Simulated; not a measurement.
# H6Cs2Be2, a composed functional: a self-consistent calculation at fixed positions

Program: an electronic-structure code (development build), plane waves with its own PAW datasets. The cell is disordered. It was generated, and needn't be a real material.

## Input

Lengths are in Å, energies in eV and positions fractional. Keys for the starting density, mixing and convergence are left out.

```yaml
crystal:
  lattice:
    - [6.970362, 0.678928, -0.035195]
    - [-0.31721, 7.522025, -0.512027]
    - [-1.062154, 0.255998, 4.719816]
  atoms:
    - { symbol: H, position: [0.718595, 0.639043, 0.275578] }
    - { symbol: H, position: [0.779808, 0.767815, 0.005066] }
    - { symbol: Cs, position: [0.005792, 0.919643, 0.577664] }
    - { symbol: Cs, position: [0.519461, 0.259073, 0.973589] }
    - { symbol: H, position: [0.450188, 0.907988, 0.548964] }
    - { symbol: H, position: [0.853011, 0.456204, 0.374742] }
    - { symbol: H, position: [0.599943, 0.745467, 0.488956] }
    - { symbol: H, position: [0.815234, 0.554665, 0.973944] }
    - { symbol: Be, position: [0.226413, 0.508755, 0.382758] }
    - { symbol: Be, position: [0.480514, 0.736201, 0.958283] }
kpoints:
  mp_grid: { grid: [3, 3, 4], shift: [0.5, 0.5, 0.5] }
magnetization:
  spin_polarized: false
scf:
  occupations: { method: fermi_dirac, width: 0.0131 }
  lower_state_search: "off"
hamiltonian:
  pseudopotentials: { kind: paw }
  xc:
    exchange: { pbe: { weight: 1.0, kappa: 0.608, mu: 0.1008 } }
    correlation: { pbe: { weight: 1.0, beta: 0.0665 } }
basis:
  ecutwfc: 420
```

## Result

- Free energy: -11360.3424 eV per cell, -1136.0342 eV per atom (its zero depends on the PAW datasets)
- Energy extrapolated to zero smearing: -11360.3408 eV per cell
- Valence electrons: 28
- k-points at the start of the run: 18
- Spin: not polarised

Electrons near each atom are the smooth valence density's integral over a sphere (radii in Å: H 0.66, Cs 1.40, Be 1.31). The spheres may overlap, only waves up to 11 Å⁻¹ are summed, and the values aren't ionic charges.

| Atom | Electrons |
|---|---|
| H 1 | 0.46 |
| H 2 | 0.51 |
| Cs 3 | 6.67 |
| Cs 4 | 6.67 |
| H 5 | 0.50 |
| H 6 | 0.48 |
| H 7 | 0.44 |
| H 8 | 0.44 |
| Be 9 | 1.04 |
| Be 10 | 1.09 |

Long-wave Fourier components of the smooth valence density, as its integral over the cell times exp(-iG·r), in electrons:

| h k l | d, Å | Re | Im |
|---|---|---|---|
| 0 1 0 | 7.534 | 2.54 | 1.24 |
| 1 0 0 | 6.824 | -2.04 | 2.56 |
| 1 1 0 | 5.204 | 3.09 | 5.25 |
| 1 -1 0 | 4.924 | 4.68 | -7.28 |
| 0 0 1 | 4.728 | 0.06 | 1.98 |
| 1 0 -1 | 4.356 | -9.62 | 1.22 |
| 0 1 1 | 4.019 | -4.24 | -2.33 |
| 0 1 -1 | 3.990 | -3.76 | -9.31 |
| 1 1 -1 | 3.818 | -0.65 | 0.37 |
| 0 2 0 | 3.767 | -1.88 | 4.16 |
| 1 -1 -1 | 3.726 | -3.69 | -4.43 |
| 1 0 1 | 3.542 | -5.92 | 2.31 |
| 2 0 0 | 3.412 | 6.15 | -0.04 |
| 1 2 0 | 3.378 | 7.62 | 1.23 |

This state isn't known to be the ground state.
